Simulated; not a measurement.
# BiKS2, BLYP: a self-consistent calculation at fixed positions

Program: an electronic-structure code (development build), plane waves with its own PAW datasets. The cell is strained, with displaced atoms. It was generated, and needn't be a real material.

## Input

Lengths are in Å, energies in eV and positions fractional. Keys for the starting density, mixing and convergence are left out.

```yaml
crystal:
  lattice:
    - [2.017396, 3.565189, 0.076288]
    - [-2.073014, 3.5973, 0.102203]
    - [-0.02768, -2.203709, 7.516804]
  atoms:
    - { symbol: Bi, position: [0.079038, 0.856639, 0.988847] }
    - { symbol: K, position: [0.511516, 0.54072, 0.515877] }
    - { symbol: S, position: [0.750764, 0.755139, 0.202408] }
    - { symbol: S, position: [0.179498, 0.364549, 0.780119] }
kpoints:
  mp_grid: { grid: [5, 5, 3], shift: [0.5, 0.0, 0.0] }
magnetization:
  spin_polarized: false
scf:
  occupations: { method: fermi_dirac }
  lower_state_search: "off"
hamiltonian:
  pseudopotentials: { kind: paw }
  xc: blyp
basis:
  ecutwfc: 420
```

## Result

- Free energy: -15784.1069 eV per cell, -3946.0267 eV per atom (its zero depends on the PAW datasets)
- Energy extrapolated to zero smearing: -15784.1069 eV per cell
- Valence electrons: 36
- k-points at the start of the run: 38
- Spin: not polarised

Electrons near each atom are the smooth valence density's integral over a sphere (radii in Å: Bi 1.40, K 1.40, S 1.32). The spheres may overlap, only waves up to 11 Å⁻¹ are summed, and the values aren't ionic charges.

| Atom | Electrons |
|---|---|
| Bi 1 | 12.91 |
| K 2 | 7.86 |
| S 3 | 5.31 |
| S 4 | 5.54 |

Long-wave Fourier components of the smooth valence density, as the integral over the cell of the density times exp(-iG·r), in electrons:

| h k l | d, Å | Re | Im |
|---|---|---|---|
| 0 0 1 | 7.569 | 7.89 | 1.83 |
| 0 0 2 | 3.784 | 8.83 | -0.56 |
| 0 1 0 | 3.550 | -2.09 | 9.36 |
| 1 1 -1 | 3.508 | 2.21 | 4.36 |
| 1 0 0 | 3.493 | 3.77 | -3.53 |
| 1 1 0 | 3.461 | 7.09 | 2.73 |
| 0 1 -1 | 3.376 | 5.75 | 8.28 |
| 1 0 -1 | 3.356 | 7.33 | -5.47 |
| 0 1 1 | 3.073 | 13.8 | 3.19 |
| 1 0 1 | 3.015 | 17.5 | -2.63 |
| 1 1 -2 | 2.962 | 17.2 | 0.00 |
| 1 1 1 | 2.880 | 0.50 | 5.56 |
| 1 0 -2 | 2.767 | -1.82 | -5.19 |
| 0 1 -2 | 2.762 | 0.04 | 5.55 |

This state isn't known to be the ground state.
